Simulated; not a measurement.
# F24Sb4Mn2, a composed functional: a self-consistent calculation at fixed positions

Program: an electronic-structure code (development build), plane waves with its own PAW datasets. The cell is a slab in vacuum. It was generated, and needn't be a real material.

## Input

Lengths are in Å, energies in eV and positions fractional. Keys for the starting density, mixing and convergence are left out.

```yaml
crystal:
  lattice:
    - [5.308399, 0.0, 0.0]
    - [2.626302, 5.047361, 0.0]
    - [0.0, 0.0, 27.298992]
  atoms:
    - { symbol: F, position: [0.932172, 0.770666, 0.037675] }
    - { symbol: F, position: [0.692731, 0.277951, 0.351002] }
    - { symbol: F, position: [0.817568, 0.76357, 0.303408] }
    - { symbol: F, position: [0.563042, 0.292953, 0.621766] }
    - { symbol: F, position: [0.867709, 0.90113, 0.124376] }
    - { symbol: F, position: [0.611113, 0.458225, 0.444948] }
    - { symbol: F, position: [0.838064, 0.626249, 0.218943] }
    - { symbol: F, position: [0.633886, 0.124178, 0.540337] }
    - { symbol: Sb, position: [0.166311, 0.630523, 0.09604] }
    - { symbol: Sb, position: [0.92468, 0.160277, 0.412887] }
    - { symbol: Sb, position: [0.589706, 0.89897, 0.251567] }
    - { symbol: Sb, position: [0.346403, 0.437664, 0.563667] }
    - { symbol: F, position: [0.419871, 0.497923, 0.150534] }
    - { symbol: F, position: [0.162256, 0.02687, 0.469629] }
    - { symbol: F, position: [0.329741, 0.031117, 0.188525] }
    - { symbol: F, position: [0.090278, 0.558968, 0.510536] }
    - { symbol: Mn, position: [0.496723, 0.998607, 0.008814] }
    - { symbol: Mn, position: [0.238742, 0.527473, 0.330966] }
    - { symbol: F, position: [0.426239, 0.338744, 0.050354] }
    - { symbol: F, position: [0.187464, 0.874634, 0.371562] }
    - { symbol: F, position: [0.300915, 0.193457, 0.288417] }
    - { symbol: F, position: [0.070835, 0.704649, 0.61026] }
    - { symbol: F, position: [0.98176, 0.397526, 0.106649] }
    - { symbol: F, position: [0.749082, 0.943076, 0.419926] }
    - { symbol: F, position: [0.75507, 0.111667, 0.232107] }
    - { symbol: F, position: [0.527751, 0.639655, 0.553239] }
    - { symbol: F, position: [0.351239, 0.804562, 0.074686] }
    - { symbol: F, position: [0.118487, 0.354849, 0.386152] }
    - { symbol: F, position: [0.35789, 0.700851, 0.275316] }
    - { symbol: F, position: [0.158863, 0.227859, 0.587696] }
kpoints:
  mp_grid: { grid: [4, 4, 1], shift: [0.5, 0.5, 0.0] }
magnetization:
  spin_polarized: false
scf:
  occupations: { method: fermi_dirac }
  lower_state_search: "off"
hamiltonian:
  pseudopotentials: { kind: paw }
  xc:
    exchange: { pbe: { weight: 1.0, kappa: 1.047, mu: 0.2654 } }
    correlation: pbe
basis:
  ecutwfc: 420
```

## Result

- Free energy: -53467.3124 eV per cell, -1782.2437 eV per atom (its zero depends on the PAW datasets)
- Energy extrapolated to zero smearing: -53466.8821 eV per cell
- Valence electrons: 258
- k-points at the start of the run: 8
- Spin: not polarised

Electrons near each atom are the smooth valence density's integral over a sphere (radii in Å: F 0.96, Sb 1.40, Mn 1.40). The spheres may overlap, only waves up to 11 Å⁻¹ are summed, and the values aren't ionic charges.

| Atom | Electrons |
|---|---|
| F 1 | 6.75 |
| F 2 | 6.72 |
| F 3 | 6.84 |
| F 4 | 6.66 |
| F 5 | 6.78 |
| F 6 | 6.66 |
| F 7 | 6.82 |
| F 8 | 6.74 |
| Sb 9 | 14.36 |
| Sb 10 | 13.88 |
| Sb 11 | 14.40 |
| Sb 12 | 14.28 |
| F 13 | 6.69 |
| F 14 | 6.66 |
| F 15 | 6.61 |
| F 16 | 6.72 |
| Mn 17 | 13.77 |
| Mn 18 | 14.05 |
| F 19 | 6.72 |
| F 20 | 6.75 |
| F 21 | 6.73 |
| F 22 | 6.61 |
| F 23 | 6.67 |
| F 24 | 6.74 |
| F 25 | 6.73 |
| F 26 | 6.75 |
| F 27 | 6.82 |
| F 28 | 6.74 |
| F 29 | 6.69 |
| F 30 | 6.62 |

Long-wave Fourier components of the smooth valence density, as the integral over the cell of the density times exp(-iG·r), in electrons:

| h k l | d, Å | Re | Im |
|---|---|---|---|
| 0 0 1 | 27.299 | -43.5 | -106 |
| 0 0 2 | 13.649 | 30.2 | -28.1 |
| 0 0 3 | 9.100 | 16.8 | -1.63 |
| 0 0 4 | 6.825 | -10.7 | -53.0 |
| 0 0 5 | 5.460 | 15.9 | -8.33 |
| 0 1 0 | 5.047 | -4.50 | 4.83 |
| 0 1 1 | 4.963 | 32.2 | 21.3 |
| 0 1 -1 | 4.963 | -0.58 | 38.9 |
| 0 1 2 | 4.734 | 9.54 | 5.37 |
| 0 1 -2 | 4.734 | -18.0 | -30.5 |
| 1 0 0 | 4.709 | -11.9 | -24.6 |
| 1 1 0 | 4.688 | -3.55 | 46.6 |
| 1 0 1 | 4.641 | -11.7 | -0.85 |
| 1 0 -1 | 4.641 | -8.80 | 3.82 |

This state isn't known to be the ground state. Spin polarisation was switched off, and a magnetic state may lie much lower.
